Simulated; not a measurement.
# PbH2O, a composed functional: a self-consistent calculation at fixed positions

Program: an electronic-structure code (development build), plane waves with its own PAW datasets. The system is an isolated atom, molecule or cluster in a periodic box.

## Input

Lengths are in Å, energies in eV and positions fractional. Keys for the starting density, mixing and convergence are left out.

```yaml
crystal:
  lattice:
    - [10.103166, 0.0, 0.0]
    - [0.0, 9.574633, 0.0]
    - [0.0, 0.0, 12.403636]
  atoms:
    - { symbol: Pb, position: [0.538524424, 0.530757919, 0.482455522] }
    - { symbol: H, position: [0.572442951, 0.54884117, 0.348259174] }
    - { symbol: O, position: [0.502897257, 0.520044654, 0.637722742] }
    - { symbol: H, position: [0.427557049, 0.45115883, 0.651740826] }
kpoints:
  mp_grid: { grid: [1, 1, 1], shift: [0.0, 0.0, 0.0] }
magnetization:
  spin_polarized: false
scf:
  occupations: { method: cold, width: 0.046 }
  lower_state_search: "off"
hamiltonian:
  pseudopotentials: { kind: paw }
  xc: { exchange: { rpbe: 0.39, rpw86: 0.61 }, correlation: pbe }
basis:
  ecutwfc: 420
```

## Result

- Free energy: -12561.8390 eV per cell, -3140.4598 eV per atom (its zero depends on the PAW datasets)
- Energy extrapolated to zero smearing: -12561.8315 eV per cell
- Valence electrons: 22
- k-points at the start of the run: 1
- Spin: not polarised

Electrons near each atom are the smooth valence density's integral over a sphere (radii in Å: Pb 1.40, H 0.66, O 0.95). The spheres may overlap, only waves up to 11 Å⁻¹ are summed, and the values aren't ionic charges.

| Atom | Electrons |
|---|---|
| Pb 1 | 12.18 |
| H 2 | 0.69 |
| O 3 | 5.77 |
| H 4 | 0.92 |

Long-wave Fourier components of the smooth valence density, as its integral over the cell times exp(-iG·r), in electrons:

| h k l | d, Å | Re | Im |
|---|---|---|---|
| 0 0 1 | 12.404 | -18.0 | 3.07 |
| 1 0 0 | 10.103 | -20.3 | 3.35 |
| 0 1 0 | 9.575 | -20.4 | 3.31 |
| 1 0 1 | 7.833 | 17.5 | -6.13 |
| 1 0 -1 | 7.833 | 15.7 | 0.02 |
| 0 1 1 | 7.579 | 16.8 | -5.81 |
| 0 1 -1 | 7.579 | 16.6 | 0.17 |
| 1 1 0 | 6.950 | 18.0 | -6.10 |
| 1 -1 0 | 6.950 | 19.7 | -0.02 |
| 0 0 2 | 6.202 | 9.53 | -3.04 |
| 1 1 1 | 6.063 | -15.6 | 8.52 |
| 1 1 -1 | 6.063 | -13.8 | 2.27 |
| 1 -1 1 | 6.063 | -16.9 | 3.06 |
| 1 -1 -1 | 6.063 | -15.4 | -2.64 |

This state isn't known to be the ground state.
